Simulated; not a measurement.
# NaCrSe2, HSE06 with spin-orbit coupling: a self-consistent calculation at fixed positions

Program: an electronic-structure code (development build), plane waves with its own PAW datasets. The cell is a known structure type with other elements put in, at an estimated volume. It was generated, and needn't be a real material.

## Input

Lengths are in Å, energies in eV and positions fractional. Keys for the starting density, mixing and convergence are left out.

```yaml
crystal:
  lattice:
    - [1.867379, 3.234395, 0.0]
    - [-1.867379, 3.234395, 0.0]
    - [0.0, -2.15626, 6.827019]
  atoms:
    - { symbol: Na, position: [0.5, 0.5, 0.5] }
    - { symbol: Cr, position: [0.0, 0.0, 0.0], spin: 3, spin_axis: [0.0, -0.30118, 0.95357] }
    - { symbol: Se, position: [0.2662, 0.2662, 0.7986] }
    - { symbol: Se, position: [0.7338, 0.7338, 0.2014] }
kpoints:
  mp_grid: { grid: [6, 6, 3], shift: [0, 0, 0] }
magnetization:
  noncollinear: true
  spin_orbit: true
scf:
  occupations: { method: fermi_dirac }
hamiltonian:
  pseudopotentials: { kind: paw_fr }
  xc: hse06
basis:
  ecutwfc: 420
```

## Result

- Free energy: -15806.8081 eV per cell, -3951.7020 eV per atom (its zero depends on the PAW datasets)
- Energy extrapolated to zero smearing: -15806.8081 eV per cell
- Valence electrons: 55
- k-points at the start of the run: 34
- Spin: spinor wavefunctions
- Total spin moment of the cell: about (0.0, -0.9, 2.9) μB

Electrons near each atom are the smooth valence density's integral over a sphere (radii in Å: Na 1.40, Cr 1.40, Se 1.40). The spheres may overlap, only waves up to 11 Å⁻¹ are summed, and the values aren't ionic charges. The spin moments are the program's own, under a smooth weight round each atom that overlaps its neighbours', so an atom can show some of a neighbour's spin and they needn't add up to the total.

| Atom | Electrons | Spin moment (x, y, z), μB |
|---|---|---|
| Na 1 | 8.30 | 0.00, 0.00, -0.01 |
| Cr 2 | 13.17 | 0.00, -0.87, 2.75 |
| Se 3 | 15.16 | 0.00, 0.02, -0.06 |
| Se 4 | 15.16 | 0.00, 0.02, -0.06 |

Long-wave Fourier components of the smooth valence density, as its integral over the cell times exp(-iG·r), in electrons:

| h k l | d, Å | Re | Im |
|---|---|---|---|
| 0 0 1 | 6.827 | 13.3 | 0.00 |
| 0 0 2 | 3.413 | -2.37 | 0.00 |
| 0 1 0 | 3.195 | 0.57 | 0.00 |
| 1 0 0 | 3.195 | 0.57 | 0.00 |
| 1 1 -1 | 3.195 | 0.57 | 0.00 |
| 1 1 0 | 3.084 | -5.61 | 0.00 |
| 0 1 -1 | 3.084 | -5.61 | 0.00 |
| 1 0 -1 | 3.084 | -5.61 | 0.00 |
| 0 1 1 | 2.735 | 33.9 | 0.00 |
| 1 0 1 | 2.735 | 33.9 | 0.00 |
| 1 1 -2 | 2.735 | 33.9 | 0.00 |
| 1 1 1 | 2.538 | -7.32 | 0.00 |
| 0 1 -2 | 2.538 | -7.32 | 0.00 |
| 1 0 -2 | 2.538 | -7.32 | 0.00 |

This state isn't known to be the ground state.
